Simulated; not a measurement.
# LuB2Ru3, PBE: a self-consistent calculation at fixed positions

Program: an electronic-structure code (development build), plane waves with its own PAW datasets. The cell is a known structure type with other elements put in, then strained and with its atoms displaced. It was generated, and needn't be a real material.

## Input

Lengths are in Å, energies in eV and positions fractional. Keys for the starting density, mixing and convergence are left out.

```yaml
crystal:
  lattice:
    - [5.526709, 0.049243, 0.052905]
    - [-2.720708, 4.694738, -0.03066]
    - [0.028755, -0.002641, 3.038561]
  atoms:
    - { symbol: Lu, position: [0.003978, 0.986453, 0.0869] }
    - { symbol: B, position: [0.32605, 0.658684, 0.004406] }
    - { symbol: B, position: [0.675502, 0.339758, 0.980301] }
    - { symbol: Ru, position: [0.485095, 0.98518, 0.501804] }
    - { symbol: Ru, position: [0.488413, 0.499159, 0.577468] }
    - { symbol: Ru, position: [0.970932, 0.460361, 0.455112] }
kpoints:
  mp_grid: { grid: [4, 4, 6], shift: [0.5, 0.0, 0.5] }
magnetization:
  spin_polarized: false
scf:
  occupations: { method: fermi_dirac }
  lower_state_search: "off"
hamiltonian:
  pseudopotentials: { kind: paw }
  xc: pbe
basis:
  ecutwfc: 420
```

## Result

- Free energy: -32682.4718 eV per cell, -5447.0786 eV per atom (its zero depends on the PAW datasets)
- Energy extrapolated to zero smearing: -32682.3969 eV per cell
- Valence electrons: 79
- k-points at the start of the run: 48
- Spin: not polarised

Electrons near each atom are the smooth valence density's integral over a sphere (radii in Å: Lu 1.40, B 1.15, Ru 1.40). The spheres may overlap, only waves up to 11 Å⁻¹ are summed, and the values aren't ionic charges.

| Atom | Electrons |
|---|---|
| Lu 1 | 22.94 |
| B 2 | 3.22 |
| B 3 | 3.24 |
| Ru 4 | 15.48 |
| Ru 5 | 15.57 |
| Ru 6 | 15.56 |

Long-wave Fourier components of the smooth valence density, as its integral over the cell times exp(-iG·r), in electrons:

| h k l | d, Å | Re | Im |
|---|---|---|---|
| 1 0 0 | 4.806 | 5.95 | -0.32 |
| 1 -1 0 | 4.731 | 5.74 | -0.57 |
| 0 1 0 | 4.719 | 5.99 | -0.28 |
| 0 0 1 | 3.038 | -10.2 | -6.89 |
| 2 -1 0 | 2.763 | 9.61 | -3.75 |
| 1 1 0 | 2.755 | 10.6 | -3.79 |
| 1 -2 0 | 2.713 | 8.87 | -5.59 |
| 1 0 1 | 2.586 | 20.4 | -14.9 |
| 1 -1 1 | 2.577 | 20.2 | -4.46 |
| 0 1 -1 | 2.557 | 18.5 | 12.0 |
| 0 1 1 | 2.552 | 19.0 | -7.27 |
| 1 0 -1 | 2.550 | 19.5 | 13.8 |
| 1 -1 -1 | 2.537 | 21.6 | -0.39 |
| 2 0 0 | 2.403 | 35.6 | 4.54 |

This state isn't known to be the ground state.
